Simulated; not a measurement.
# Ni2Lu2Tl, PBEsol: a self-consistent calculation at fixed positions

Program: an electronic-structure code (development build), plane waves with its own PAW datasets. The cell is a known structure type with other elements put in, at an estimated volume. It was generated, and needn't be a real material.

## Input

Lengths are in Å, energies in eV and positions fractional. Keys for the starting density, mixing and convergence are left out.

```yaml
crystal:
  lattice:
    - [0.0, 3.845156, 0.0]
    - [3.845156, 0.0, 0.0]
    - [1.922578, 1.922578, -6.474504]
  atoms:
    - { symbol: Ni, position: [0.75, 0.25, 0.5] }
    - { symbol: Ni, position: [0.25, 0.75, 0.5] }
    - { symbol: Lu, position: [0.36, 0.36, 0.28] }
    - { symbol: Lu, position: [0.64, 0.64, 0.72] }
    - { symbol: Tl, position: [0.0, 0.0, 0.0] }
kpoints:
  mp_grid: { grid: [5, 5, 3], shift: [0.0, 0.0, 0.5] }
magnetization:
  spin_polarized: false
scf:
  occupations: { method: gaussian, width: 0.0163 }
  lower_state_search: "off"
hamiltonian:
  pseudopotentials: { kind: paw }
  xc: pbesol
basis:
  ecutwfc: 420
```

## Result

- Free energy: -52127.6849 eV per cell, -10425.5370 eV per atom (its zero depends on the PAW datasets)
- Energy extrapolated to zero smearing: -52127.6846 eV per cell
- Valence electrons: 99
- k-points at the start of the run: 24
- Spin: not polarised

Electrons near each atom are the smooth valence density's integral over a sphere (radii in Å: Ni 1.38, Lu 1.40, Tl 1.40). The spheres may overlap, only waves up to 11 Å⁻¹ are summed, and the values aren't ionic charges.

| Atom | Electrons |
|---|---|
| Ni 1 | 18.12 |
| Ni 2 | 18.12 |
| Lu 3 | 23.33 |
| Lu 4 | 23.33 |
| Tl 5 | 11.38 |

Long-wave Fourier components of the smooth valence density, as its integral over the cell times exp(-iG·r), in electrons:

| h k l | d, Å | Re | Im |
|---|---|---|---|
| 0 0 1 | 6.474 | -31.1 | 0.00 |
| 0 1 0 | 3.686 | -16.0 | 0.00 |
| 0 1 1 | 3.686 | -16.0 | 0.00 |
| 1 0 0 | 3.686 | -16.0 | 0.00 |
| 1 0 1 | 3.686 | -16.0 | 0.00 |
| 0 0 2 | 3.237 | 2.39 | 0.00 |
| 0 1 2 | 2.871 | 35.9 | 0.00 |
| 0 1 -1 | 2.871 | 35.9 | 0.00 |
| 1 0 2 | 2.871 | 35.9 | 0.00 |
| 1 0 -1 | 2.871 | 35.9 | 0.00 |
| 1 1 1 | 2.719 | 12.6 | 0.00 |
| 1 -1 0 | 2.719 | 12.6 | 0.00 |
| 1 1 0 | 2.507 | 24.3 | 0.00 |
| 1 1 2 | 2.507 | 24.3 | 0.00 |

This state isn't known to be the ground state.
